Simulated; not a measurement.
# Sr2Ge2O6, a composed functional: a self-consistent calculation at fixed positions

Program: an electronic-structure code (development build), plane waves with its own PAW datasets. The cell is a known structure type with other elements put in, at an estimated volume, with no exact symmetry. It was generated, and needn't be a real material.

## Input

Lengths are in Å, energies in eV and positions fractional. Keys for the starting density, mixing and convergence are left out.

```yaml
crystal:
  lattice:
    - [3.83753608, 0.05600177, -3.72524506]
    - [0.06887374, 3.8886951, 0.01287196]
    - [3.96210595, 0.0817457, 3.84981493]
  atoms:
    - { symbol: Sr, position: [0.999817, 0.017328, 0.98706] }
    - { symbol: Sr, position: [0.490216, 0.991276, 0.502745] }
    - { symbol: Ge, position: [0.983361, 0.51676, 0.529699] }
    - { symbol: Ge, position: [0.500927, 0.480842, 0.989873] }
    - { symbol: O, position: [0.248466, 0.511722, 0.764183] }
    - { symbol: O, position: [0.734328, 0.466046, 0.246403] }
    - { symbol: O, position: [0.992294, 0.030868, 0.521191] }
    - { symbol: O, position: [0.483659, 0.033582, 0.964235] }
    - { symbol: O, position: [0.248685, 0.509996, 0.246222] }
    - { symbol: O, position: [0.747696, 0.486428, 0.762056] }
kpoints:
  mp_grid: { grid: [4, 5, 3], shift: [0.0, 0.5, 0.0] }
magnetization:
  spin_polarized: false
scf:
  occupations: { method: fermi_dirac }
  lower_state_search: "off"
hamiltonian:
  pseudopotentials: { kind: paw }
  xc: { exchange: b88, correlation: pbe }
basis:
  ecutwfc: 420
```

## Result

- Free energy: -19142.4024 eV per cell, -1914.2402 eV per atom (its zero depends on the PAW datasets)
- Energy extrapolated to zero smearing: -19142.3955 eV per cell
- Valence electrons: 84
- k-points at the start of the run: 31
- Spin: not polarised

Electrons near each atom are the smooth valence density's integral over a sphere (radii in Å: Sr 1.40, Ge 1.40, O 0.95). The spheres may overlap, only waves up to 11 Å⁻¹ are summed, and the values aren't ionic charges.

| Atom | Electrons |
|---|---|
| Sr 1 | 8.14 |
| Sr 2 | 8.09 |
| Ge 3 | 14.00 |
| Ge 4 | 14.67 |
| O 5 | 5.79 |
| O 6 | 5.70 |
| O 7 | 5.74 |
| O 8 | 5.81 |
| O 9 | 5.70 |
| O 10 | 5.89 |

Long-wave Fourier components of the smooth valence density, as its integral over the cell times exp(-iG·r), in electrons:

| h k l | d, Å | Re | Im |
|---|---|---|---|
| 0 0 1 | 5.520 | 1.30 | 5.63 |
| 1 0 0 | 5.345 | -0.58 | 0.47 |
| 1 0 1 | 3.897 | -19.2 | 0.18 |
| 0 1 0 | 3.887 | -19.5 | -3.42 |
| 1 0 -1 | 3.786 | -18.9 | -3.12 |
| 0 1 1 | 3.223 | -1.62 | -3.39 |
| 1 1 0 | 3.174 | 2.39 | 0.09 |
| 0 1 -1 | 3.135 | -0.84 | -2.76 |
| 1 -1 0 | 3.114 | -1.42 | -3.03 |
| 1 1 1 | 2.801 | 18.2 | 0.12 |
| 0 0 2 | 2.760 | 16.6 | 0.12 |
| 1 -1 -1 | 2.720 | 16.9 | -0.03 |
| 1 -1 1 | 2.705 | 18.0 | -2.08 |
| 1 1 -1 | 2.704 | 17.4 | 4.24 |

This state isn't known to be the ground state.
